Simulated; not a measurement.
# In2H8, PBE: a self-consistent calculation at fixed positions

Program: an electronic-structure code (development build), plane waves with its own PAW datasets. The cell is a known structure type with other elements put in, at an estimated volume. It was generated, and needn't be a real material.

## Input

Lengths are in Å, energies in eV and positions fractional. Keys for the starting density, mixing and convergence are left out.

```yaml
crystal:
  lattice:
    - [0.0, 4.585487, 0.0]
    - [4.474285, -2.292744, 0.0]
    - [-0.154472, 2.292744, -7.701542]
  atoms:
    - { symbol: In, position: [0.9258, 0.75, 0.75] }
    - { symbol: In, position: [0.0742, 0.25, 0.25] }
    - { symbol: H, position: [0.9698, 0.4509, 0.8035] }
    - { symbol: H, position: [0.3224, 0.0491, 0.6965] }
    - { symbol: H, position: [0.0302, 0.5491, 0.1965] }
    - { symbol: H, position: [0.6776, 0.9509, 0.3035] }
    - { symbol: H, position: [0.7493, 0.6467, 0.5765] }
    - { symbol: H, position: [0.6791, 0.8533, 0.9235] }
    - { symbol: H, position: [0.2507, 0.3533, 0.4235] }
    - { symbol: H, position: [0.3209, 0.1467, 0.0765] }
kpoints:
  mp_grid: { grid: [5, 4, 3], shift: [0.5, 0.0, 0.0] }
magnetization:
  spin_polarized: false
scf:
  occupations: { method: fermi_dirac, width: 0.0212 }
  lower_state_search: "off"
hamiltonian:
  pseudopotentials: { kind: paw }
  xc: pbe
basis:
  ecutwfc: 420
```

## Result

- Free energy: -11314.5185 eV per cell, -1131.4519 eV per atom (its zero depends on the PAW datasets)
- Energy extrapolated to zero smearing: -11314.5106 eV per cell
- Valence electrons: 34
- k-points at the start of the run: 31
- Spin: not polarised

Electrons near each atom are the smooth valence density's integral over a sphere (radii in Å: In 1.40, H 0.66). The spheres may overlap, only waves up to 11 Å⁻¹ are summed, and the values aren't ionic charges.

| Atom | Electrons |
|---|---|
| In 1 | 11.78 |
| In 2 | 11.78 |
| H 3 | 0.61 |
| H 4 | 0.61 |
| H 5 | 0.61 |
| H 6 | 0.61 |
| H 7 | 0.62 |
| H 8 | 0.62 |
| H 9 | 0.62 |
| H 10 | 0.62 |

Long-wave Fourier components of the smooth valence density, as its integral over the cell times exp(-iG·r), in electrons:

| h k l | d, Å | Re | Im |
|---|---|---|---|
| 1 -1 1 | 3.954 | 16.5 | 0.00 |
| 1 0 0 | 3.954 | 16.5 | 0.00 |
| 1 -1 0 | 3.936 | 8.41 | 0.00 |
| 1 0 1 | 3.936 | -8.40 | 0.00 |
| 0 1 -1 | 3.902 | 19.2 | 0.00 |
| 0 0 2 | 3.851 | -18.7 | 0.00 |
| 0 1 1 | 3.835 | -17.6 | 0.00 |
| 1 0 -1 | 3.209 | 7.57 | 0.00 |
| 1 -1 2 | 3.209 | -7.57 | 0.00 |
| 1 0 2 | 3.180 | -15.9 | 0.00 |
| 1 -1 -1 | 3.180 | -15.9 | 0.00 |
| 1 1 0 | 2.474 | -9.49 | 0.00 |
| 1 -2 1 | 2.474 | 9.49 | 0.00 |
| 1 0 -2 | 2.470 | -11.2 | 0.00 |

This state isn't known to be the ground state.
